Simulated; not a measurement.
# Ag4Si4, r2SCAN: a self-consistent calculation at fixed positions

Program: an electronic-structure code (development build), plane waves with its own PAW datasets. The cell is a known structure type with other elements put in, at an estimated volume, with no exact symmetry. It was generated, and needn't be a real material.

## Input

Lengths are in Å, energies in eV and positions fractional. Keys for the starting density, mixing and convergence are left out.

```yaml
crystal:
  lattice:
    - [4.99022207, -0.00180185, 0.1421499]
    - [-0.00180185, 5.047352, 0.09409827]
    - [0.1421499, 0.09409827, 5.1304584]
  atoms:
    - { symbol: Ag, position: [0.160935, 0.166775, 0.09712] }
    - { symbol: Ag, position: [0.361706, 0.833503, 0.603676] }
    - { symbol: Ag, position: [0.582411, 0.336767, 0.845505] }
    - { symbol: Ag, position: [0.804925, 0.630436, 0.317551] }
    - { symbol: Si, position: [0.822767, 0.911034, 0.86091] }
    - { symbol: Si, position: [0.681549, 0.222423, 0.32749] }
    - { symbol: Si, position: [0.321091, 0.651988, 0.163384] }
    - { symbol: Si, position: [0.171607, 0.305776, 0.61768] }
kpoints:
  mp_grid: { grid: [4, 4, 4], shift: [0.5, 0.0, 0.0] }
magnetization:
  spin_polarized: false
scf:
  occupations: { method: fermi_dirac }
  lower_state_search: "off"
hamiltonian:
  pseudopotentials: { kind: paw }
  xc: r2scan
basis:
  ecutwfc: 500
```

## Result

- Free energy: -32965.8698 eV per cell, -4120.7337 eV per atom (its zero depends on the PAW datasets)
- Energy extrapolated to zero smearing: -32965.8234 eV per cell
- Valence electrons: 92
- k-points at the start of the run: 32
- Spin: not polarised

Electrons near each atom are the smooth valence density's integral over a sphere (radii in Å: Ag 1.40, Si 1.40). The spheres may overlap, only waves up to 11 Å⁻¹ are summed, and the values aren't ionic charges.

| Atom | Electrons |
|---|---|
| Ag 1 | 18.38 |
| Ag 2 | 18.23 |
| Ag 3 | 18.42 |
| Ag 4 | 18.41 |
| Si 5 | 3.23 |
| Si 6 | 3.58 |
| Si 7 | 3.33 |
| Si 8 | 3.32 |

Long-wave Fourier components of the smooth valence density, as its integral over the cell times exp(-iG·r), in electrons:

| h k l | d, Å | Re | Im |
|---|---|---|---|
| 0 0 1 | 5.122 | 2.76 | -1.62 |
| 0 1 0 | 5.045 | -2.99 | -3.48 |
| 1 0 0 | 4.984 | -10.3 | -2.79 |
| 1 0 1 | 3.677 | 10.4 | -24.4 |
| 0 1 1 | 3.663 | 5.74 | -23.6 |
| 1 -1 0 | 3.550 | 7.06 | -20.5 |
| 1 1 0 | 3.542 | -1.34 | -21.8 |
| 0 1 -1 | 3.529 | -4.33 | -31.7 |
| 1 0 -1 | 3.476 | -1.54 | 19.5 |
| 1 1 1 | 3.007 | -5.37 | 29.7 |
| 1 -1 1 | 2.937 | 16.8 | -20.6 |
| 1 -1 -1 | 2.899 | 19.1 | 13.5 |
| 1 1 -1 | 2.827 | 11.8 | -16.4 |
| 0 0 2 | 2.561 | -5.16 | -2.48 |

This state isn't known to be the ground state.
